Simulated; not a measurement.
# Cu2F8Na4, PBE: a self-consistent calculation at fixed positions

Program: an electronic-structure code (development build), plane waves with its own PAW datasets. The cell is a slab in vacuum. It was generated, and needn't be a real material.

## Input

Lengths are in Å, energies in eV and positions fractional. Keys for the starting density, mixing and convergence are left out.

```yaml
crystal:
  lattice:
    - [10.828514, 0.0, 0.0]
    - [-0.03923, 3.188287, 0.0]
    - [0.0, 0.0, 15.829528]
  atoms:
    - { symbol: Cu, position: [0.135548, 0.990456, 0.144228] }
    - { symbol: Cu, position: [0.601139, 0.024284, 0.1387] }
    - { symbol: F, position: [0.602457, 0.635498, 0.051183] }
    - { symbol: F, position: [0.211244, 0.386271, 0.19912] }
    - { symbol: F, position: [0.654689, 0.378911, 0.237815] }
    - { symbol: F, position: [0.032244, 0.527321, 0.092535] }
    - { symbol: Na, position: [0.832879, 0.486703, 0.032926] }
    - { symbol: Na, position: [0.387104, 0.441651, 0.071057] }
    - { symbol: Na, position: [0.413733, 0.4347, 0.264696] }
    - { symbol: Na, position: [0.868964, 0.485611, 0.212827] }
    - { symbol: F, position: [0.027078, 0.975707, 0.251207] }
    - { symbol: F, position: [0.455401, 0.019922, 0.167924] }
    - { symbol: F, position: [0.261453, 0.048345, 0.048631] }
    - { symbol: F, position: [0.80133, 0.002909, 0.125792] }
kpoints:
  mp_grid: { grid: [2, 6, 1], shift: [0.5, 0.0, 0.0] }
magnetization:
  spin_polarized: false
scf:
  occupations: { method: fermi_dirac }
  lower_state_search: "off"
hamiltonian:
  pseudopotentials: { kind: paw }
  xc: pbe
basis:
  ecutwfc: 420
```

## Result

- Free energy: -25666.7528 eV per cell, -1833.3395 eV per atom (its zero depends on the PAW datasets)
- Energy extrapolated to zero smearing: -25666.6129 eV per cell
- Valence electrons: 130
- k-points at the start of the run: 6
- Spin: not polarised

Electrons near each atom are the smooth valence density's integral over a sphere (radii in Å: Cu 1.40, F 0.96, Na 1.40). The spheres may overlap, only waves up to 11 Å⁻¹ are summed, and the values aren't ionic charges.

| Atom | Electrons |
|---|---|
| Cu 1 | 19.02 |
| Cu 2 | 19.65 |
| F 3 | 6.70 |
| F 4 | 6.75 |
| F 5 | 6.66 |
| F 6 | 6.68 |
| Na 7 | 8.33 |
| Na 8 | 8.74 |
| Na 9 | 8.31 |
| Na 10 | 8.36 |
| F 11 | 6.64 |
| F 12 | 6.88 |
| F 13 | 6.71 |
| F 14 | 6.72 |

Long-wave Fourier components of the smooth valence density, as the integral over the cell of the density times exp(-iG·r), in electrons:

| h k l | d, Å | Re | Im |
|---|---|---|---|
| 0 0 1 | 15.829 | 71.6 | -91.9 |
| 1 0 0 | 10.828 | -5.39 | -0.90 |
| 1 0 1 | 8.937 | -5.35 | 3.54 |
| 1 0 -1 | 8.937 | -1.61 | -2.40 |
| 0 0 2 | 7.915 | -19.1 | -79.7 |
| 1 0 2 | 6.390 | -2.94 | 4.86 |
| 1 0 -2 | 6.390 | -0.48 | -0.76 |
| 2 0 0 | 5.414 | 2.73 | -16.3 |
| 0 0 3 | 5.277 | -36.4 | -19.0 |
| 2 0 1 | 5.122 | -19.0 | -16.4 |
| 2 0 -1 | 5.122 | 11.2 | -4.09 |
| 1 0 3 | 4.743 | -2.49 | 5.91 |
| 1 0 -3 | 4.743 | -0.58 | -1.74 |
| 2 0 2 | 4.468 | -31.1 | 7.79 |

This state isn't known to be the ground state.
